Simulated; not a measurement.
# Fe2Ga4O10, r2SCAN: a self-consistent calculation at fixed positions

Program: an electronic-structure code (development build), plane waves with its own PAW datasets. The cell is a known structure type with other elements put in, at an estimated volume. It was generated, and needn't be a real material.

## Input

Lengths are in Å, energies in eV and positions fractional. Keys for the starting density, mixing and convergence are left out.

```yaml
crystal:
  lattice:
    - [3.202471, 4.127505, 0.0]
    - [3.202471, -4.127505, 0.0]
    - [2.757038, 0.0, -6.061258]
  atoms:
    - { symbol: Fe, position: [0.3205, 0.6795, 0.75] }
    - { symbol: Fe, position: [0.6795, 0.3205, 0.25] }
    - { symbol: Ga, position: [0.0, 0.0, 0.0] }
    - { symbol: Ga, position: [0.0, 0.0, 0.5] }
    - { symbol: Ga, position: [0.3234, 0.6766, 0.25] }
    - { symbol: Ga, position: [0.6766, 0.3234, 0.75] }
    - { symbol: O, position: [0.0649, 0.9351, 0.75] }
    - { symbol: O, position: [0.9351, 0.0649, 0.25] }
    - { symbol: O, position: [0.3539, 0.2503, 0.9087] }
    - { symbol: O, position: [0.7497, 0.6461, 0.5913] }
    - { symbol: O, position: [0.6461, 0.7497, 0.0913] }
    - { symbol: O, position: [0.2503, 0.3539, 0.4087] }
    - { symbol: O, position: [0.2995, 0.8843, 0.3982] }
    - { symbol: O, position: [0.1157, 0.7005, 0.1018] }
    - { symbol: O, position: [0.7005, 0.1157, 0.6018] }
    - { symbol: O, position: [0.8843, 0.2995, 0.8982] }
kpoints:
  mp_grid: { grid: [4, 4, 3], shift: [0.5, 0.5, 0.5] }
magnetization:
  spin_polarized: false
scf:
  occupations: { method: cold, width: 0.0215 }
  lower_state_search: "off"
hamiltonian:
  pseudopotentials: { kind: paw }
  xc: r2scan
basis:
  ecutwfc: 500
```

## Result

- Free energy: -29802.0996 eV per cell, -1862.6312 eV per atom (its zero depends on the PAW datasets)
- Energy extrapolated to zero smearing: -29802.0993 eV per cell
- Valence electrons: 144
- k-points at the start of the run: 16
- Spin: not polarised

Electrons near each atom are the smooth valence density's integral over a sphere (radii in Å: Fe 1.40, Ga 1.40, O 0.95). The spheres may overlap, only waves up to 11 Å⁻¹ are summed, and the values aren't ionic charges.

| Atom | Electrons |
|---|---|
| Fe 1 | 14.95 |
| Fe 2 | 14.95 |
| Ga 3 | 14.95 |
| Ga 4 | 14.95 |
| Ga 5 | 16.03 |
| Ga 6 | 16.03 |
| O 7 | 5.82 |
| O 8 | 5.82 |
| O 9 | 5.87 |
| O 10 | 5.87 |
| O 11 | 5.87 |
| O 12 | 5.87 |
| O 13 | 5.85 |
| O 14 | 5.85 |
| O 15 | 5.85 |
| O 16 | 5.85 |

Long-wave Fourier components of the smooth valence density, as its integral over the cell times exp(-iG·r), in electrons:

| h k l | d, Å | Re | Im |
|---|---|---|---|
| 0 1 0 | 4.762 | 8.50 | 0.00 |
| 1 0 0 | 4.762 | 8.50 | 0.00 |
| 0 1 1 | 4.570 | -1.34 | 0.00 |
| 1 0 1 | 4.570 | 1.34 | 0.00 |
| 1 -1 0 | 4.128 | -2.21 | 0.00 |
| 1 -1 1 | 3.412 | 4.38 | 0.00 |
| 1 -1 -1 | 3.412 | -4.38 | 0.00 |
| 0 1 -1 | 3.249 | -5.26 | 0.00 |
| 1 0 -1 | 3.249 | 5.26 | 0.00 |
| 0 1 2 | 3.070 | 44.0 | 0.00 |
| 1 0 2 | 3.070 | 44.0 | 0.00 |
| 0 0 2 | 3.031 | -19.0 | 0.00 |
| 1 1 0 | 2.915 | 59.4 | 0.00 |
| 1 1 2 | 2.744 | -27.8 | 0.00 |

This state isn't known to be the ground state.
